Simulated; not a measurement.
# Ga2B2O6TiInAu2, PBE: a self-consistent calculation at fixed positions

Program: an electronic-structure code (development build), plane waves with its own PAW datasets. The cell is a stack of two films. It was generated, and needn't be a real material.

## Input

Lengths are in Å, energies in eV and positions fractional. Keys for the starting density, mixing and convergence are left out.

```yaml
crystal:
  lattice:
    - [4.528391, 0.091152, 0.088383]
    - [2.343133, 3.880847, 0.084963]
    - [0.182933, 0.097443, 9.228648]
  atoms:
    - { symbol: Ga, position: [0.52002, 0.393917, 0.430872] }
    - { symbol: Ga, position: [0.200434, 0.063262, 0.183667] }
    - { symbol: B, position: [0.864743, 0.724891, 0.3106] }
    - { symbol: B, position: [0.526824, 0.385012, 0.060856] }
    - { symbol: O, position: [0.165381, 0.424989, 0.310578] }
    - { symbol: O, position: [0.860677, 0.029852, 0.304661] }
    - { symbol: O, position: [0.571747, 0.717421, 0.306455] }
    - { symbol: O, position: [0.23073, 0.692723, 0.061664] }
    - { symbol: O, position: [0.539427, 0.093731, 0.062172] }
    - { symbol: O, position: [0.83686, 0.389514, 0.062777] }
    - { symbol: Ti, position: [0.361365, 0.697279, 0.794932] }
    - { symbol: In, position: [0.689721, 0.031245, 0.592809] }
    - { symbol: Au, position: [0.028109, 0.367864, 0.69401] }
    - { symbol: Au, position: [0.701139, 0.025503, 0.89526] }
kpoints:
  mp_grid: { grid: [5, 5, 2], shift: [0.0, 0.0, 0.0] }
magnetization:
  spin_polarized: false
scf:
  occupations: { method: fermi_dirac }
  lower_state_search: "off"
hamiltonian:
  pseudopotentials: { kind: paw }
  xc: pbe
basis:
  ecutwfc: 420
```

## Result

- Free energy: -45674.2832 eV per cell, -3262.4488 eV per atom (its zero depends on the PAW datasets)
- Energy extrapolated to zero smearing: -45674.2323 eV per cell
- Valence electrons: 131
- k-points at the start of the run: 26
- Spin: not polarised

Electrons near each atom are the smooth valence density's integral over a sphere (radii in Å: Ga 1.40, B 1.15, O 0.95, Ti 1.40, In 1.40, Au 1.40). The spheres may overlap, only waves up to 11 Å⁻¹ are summed, and the values aren't ionic charges.

| Atom | Electrons |
|---|---|
| Ga 1 | 13.11 |
| Ga 2 | 13.17 |
| B 3 | 5.84 |
| B 4 | 6.15 |
| O 5 | 6.01 |
| O 6 | 5.98 |
| O 7 | 5.98 |
| O 8 | 5.93 |
| O 9 | 6.39 |
| O 10 | 5.86 |
| Ti 11 | 10.79 |
| In 12 | 12.09 |
| Au 13 | 18.01 |
| Au 14 | 18.93 |

Long-wave Fourier components of the smooth valence density, as its integral over the cell times exp(-iG·r), in electrons:

| h k l | d, Å | Re | Im |
|---|---|---|---|
| 0 0 1 | 9.222 | 6.35 | 2.32 |
| 0 0 2 | 4.611 | -12.7 | -0.03 |
| 1 1 0 | 3.966 | 1.25 | 10.3 |
| 0 1 0 | 3.832 | 8.13 | -15.6 |
| 1 0 0 | 3.829 | -7.06 | 8.19 |
| 1 1 1 | 3.703 | -5.07 | -8.42 |
| 1 1 -1 | 3.586 | 8.40 | 3.77 |
| 1 0 1 | 3.565 | -8.95 | 0.86 |
| 0 1 1 | 3.564 | 14.4 | 4.47 |
| 0 1 -1 | 3.514 | 13.9 | 7.67 |
| 1 0 -1 | 3.508 | 8.85 | -6.08 |
| 1 1 2 | 3.075 | -8.34 | 35.0 |
| 0 0 3 | 3.074 | 9.26 | -5.13 |
| 1 0 2 | 2.979 | -28.4 | 0.29 |

This state isn't known to be the ground state.
